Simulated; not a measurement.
# Hf4Se8Ga, PBE: a self-consistent calculation at fixed positions

Program: an electronic-structure code (development build), plane waves with its own PAW datasets. The cell is a known structure type with other elements put in, at an estimated volume. It was generated, and needn't be a real material.

## Input

Lengths are in Å, energies in eV and positions fractional. Keys for the starting density, mixing and convergence are left out.

```yaml
crystal:
  lattice:
    - [0.0, 5.231447, 5.231447]
    - [5.231447, 0.0, 5.231447]
    - [5.231447, 5.231447, 0.0]
  atoms:
    - { symbol: Hf, position: [0.603, 0.603, 0.603] }
    - { symbol: Hf, position: [0.191, 0.603, 0.603] }
    - { symbol: Hf, position: [0.603, 0.603, 0.191] }
    - { symbol: Hf, position: [0.603, 0.191, 0.603] }
    - { symbol: Se, position: [0.8655, 0.8655, 0.8655] }
    - { symbol: Se, position: [0.4035, 0.8655, 0.8655] }
    - { symbol: Se, position: [0.8655, 0.8655, 0.4035] }
    - { symbol: Se, position: [0.8655, 0.4035, 0.8655] }
    - { symbol: Se, position: [0.3621, 0.3621, 0.3621] }
    - { symbol: Se, position: [0.9137, 0.3621, 0.3621] }
    - { symbol: Se, position: [0.3621, 0.3621, 0.9137] }
    - { symbol: Se, position: [0.3621, 0.9137, 0.3621] }
    - { symbol: Ga, position: [0.0, 0.0, 0.0] }
kpoints:
  mp_grid: { grid: [3, 3, 3], shift: [0.0, 0.0, 0.0] }
magnetization:
  spin_polarized: false
scf:
  occupations: { method: tetrahedron }
  lower_state_search: "off"
hamiltonian:
  pseudopotentials: { kind: paw }
  xc: pbe
basis:
  ecutwfc: 420
```

## Result

- Free energy: -110434.6800 eV per cell, -8494.9754 eV per atom (its zero depends on the PAW datasets)
- Valence electrons: 245
- k-points at the start of the run: 4
- Spin: not polarised

Electrons near each atom are the smooth valence density's integral over a sphere (radii in Å: Hf 1.40, Se 1.40, Ga 1.40). The spheres may overlap, only waves up to 11 Å⁻¹ are summed, and the values aren't ionic charges.

| Atom | Electrons |
|---|---|
| Hf 1 | 24.16 |
| Hf 2 | 24.16 |
| Hf 3 | 24.16 |
| Hf 4 | 24.16 |
| Se 5 | 15.17 |
| Se 6 | 15.17 |
| Se 7 | 15.17 |
| Se 8 | 15.17 |
| Se 9 | 15.25 |
| Se 10 | 15.25 |
| Se 11 | 15.25 |
| Se 12 | 15.25 |
| Ga 13 | 12.11 |

Long-wave Fourier components of the smooth valence density, as its integral over the cell times exp(-iG·r), in electrons:

| h k l | d, Å | Re | Im |
|---|---|---|---|
| 0 0 1 | 6.041 | -34.2 | 18.8 |
| 0 1 0 | 6.041 | -34.2 | 18.8 |
| 1 0 0 | 6.041 | -34.2 | 18.8 |
| 1 1 1 | 6.041 | -34.2 | -18.8 |
| 0 1 1 | 5.231 | 20.1 | 0.00 |
| 1 0 1 | 5.231 | 20.1 | 0.00 |
| 1 1 0 | 5.231 | 20.1 | 0.00 |
| 1 2 1 | 3.699 | 17.8 | 0.00 |
| 2 1 1 | 3.699 | 17.8 | 0.00 |
| 0 1 -1 | 3.699 | 17.8 | 0.00 |
| 1 0 -1 | 3.699 | 17.8 | 0.00 |
| 1 1 2 | 3.699 | 17.8 | 0.00 |
| 1 -1 0 | 3.699 | 17.8 | 0.00 |
| 0 1 2 | 3.155 | 25.5 | 25.1 |

This state isn't known to be the ground state.
